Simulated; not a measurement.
# UTl2Ag2Se4, r2SCAN +U: a self-consistent calculation at fixed positions

Program: an electronic-structure code (development build), plane waves with its own PAW datasets. The cell matches entry 4325666 of the Crystallography Open Database, at 1.027 times its volume per atom.

## Input

Lengths are in Å, energies in eV and positions fractional. Keys for the starting density, mixing and convergence are left out.

```yaml
crystal:
  lattice:
    - [0.0, 4.267741, 0.0]
    - [7.310427, -2.133871, 0.0]
    - [-1.517898, 2.133871, -7.603775]
  atoms:
    - { symbol: U, position: [0.0, 0.0, 0.0] }
    - { symbol: Tl, position: [0.37149, 0.45226, 0.70928] }
    - { symbol: Tl, position: [0.62851, 0.54774, 0.29072] }
    - { symbol: Ag, position: [0.31027, 0.98949, 0.36895] }
    - { symbol: Ag, position: [0.68973, 0.01051, 0.63105] }
    - { symbol: Se, position: [0.07178, 0.78886, 0.6453] }
    - { symbol: Se, position: [0.92822, 0.21114, 0.3547] }
    - { symbol: Se, position: [0.65566, 0.24922, 0.9379] }
    - { symbol: Se, position: [0.34434, 0.75078, 0.0621] }
kpoints:
  mp_grid: { grid: [5, 3, 3], shift: [0.5, 0.0, 0.5] }
magnetization:
  spin_polarized: true
scf:
  occupations: { method: fermi_dirac }
hamiltonian:
  pseudopotentials: { kind: paw }
  xc: r2scan
  hubbard:
    projectors: all-electron-ortho-atomic
    sites:
      - { species: U, l: f, u_eff: 3.34 }
      - { species: Se, l: p, u_eff: 0.0 }
    v: [{ species: [U, Se], l: [f, p], v: 1.53, r_cut: 3.454 }]
basis:
  ecutwfc: 500
```

## Result

- Free energy: -74143.4527 eV per cell, -8238.1614 eV per atom (its zero depends on the PAW datasets)
- Energy extrapolated to zero smearing: -74143.4527 eV per cell
- Valence electrons: 142
- k-points at the start of the run: 23
- Spin: collinear
- Total spin moment of the cell: about 2.0 μB

Electrons near each atom are the smooth valence density's integral over a sphere (radii in Å: U 1.40, Tl 1.40, Ag 1.40, Se 1.40). The spheres may overlap, only waves up to 11 Å⁻¹ are summed, and the values aren't ionic charges. The spin moments are the program's own, from other spheres that don't overlap.

| Atom | Electrons | Spin moment, μB |
|---|---|---|
| U 1 | 10.76 | 2.07 |
| Tl 2 | 11.16 | -0.01 |
| Tl 3 | 11.16 | -0.01 |
| Ag 4 | 18.06 | -0.01 |
| Ag 5 | 18.06 | -0.01 |
| Se 6 | 15.08 | -0.05 |
| Se 7 | 15.08 | -0.05 |
| Se 8 | 15.13 | -0.04 |
| Se 9 | 15.13 | -0.04 |

Long-wave Fourier components of the smooth valence density, as the integral over the cell of the density times exp(-iG·r), in electrons:

| h k l | d, Å | Re | Im |
|---|---|---|---|
| 0 0 1 | 7.604 | -8.74 | 0.00 |
| 0 1 0 | 7.169 | 32.1 | 0.00 |
| 0 1 -1 | 5.815 | -7.90 | 0.00 |
| 0 1 1 | 4.771 | -15.0 | 0.00 |
| 1 0 0 | 4.006 | -6.71 | 0.00 |
| 1 -1 1 | 4.006 | -6.71 | 0.00 |
| 1 0 1 | 3.896 | -16.0 | 0.00 |
| 1 -1 0 | 3.896 | -16.0 | 0.00 |
| 0 0 2 | 3.802 | 1.87 | 0.00 |
| 0 1 -2 | 3.669 | -18.5 | 0.00 |
| 0 2 0 | 3.584 | 2.80 | 0.00 |
| 0 2 -1 | 3.519 | -9.68 | 0.00 |
| 1 0 -1 | 3.274 | -1.92 | 0.00 |
| 1 -1 2 | 3.274 | -1.91 | 0.00 |

This state isn't known to be the ground state. An open f shell has many self-consistent states, and a run often ends in a higher one.
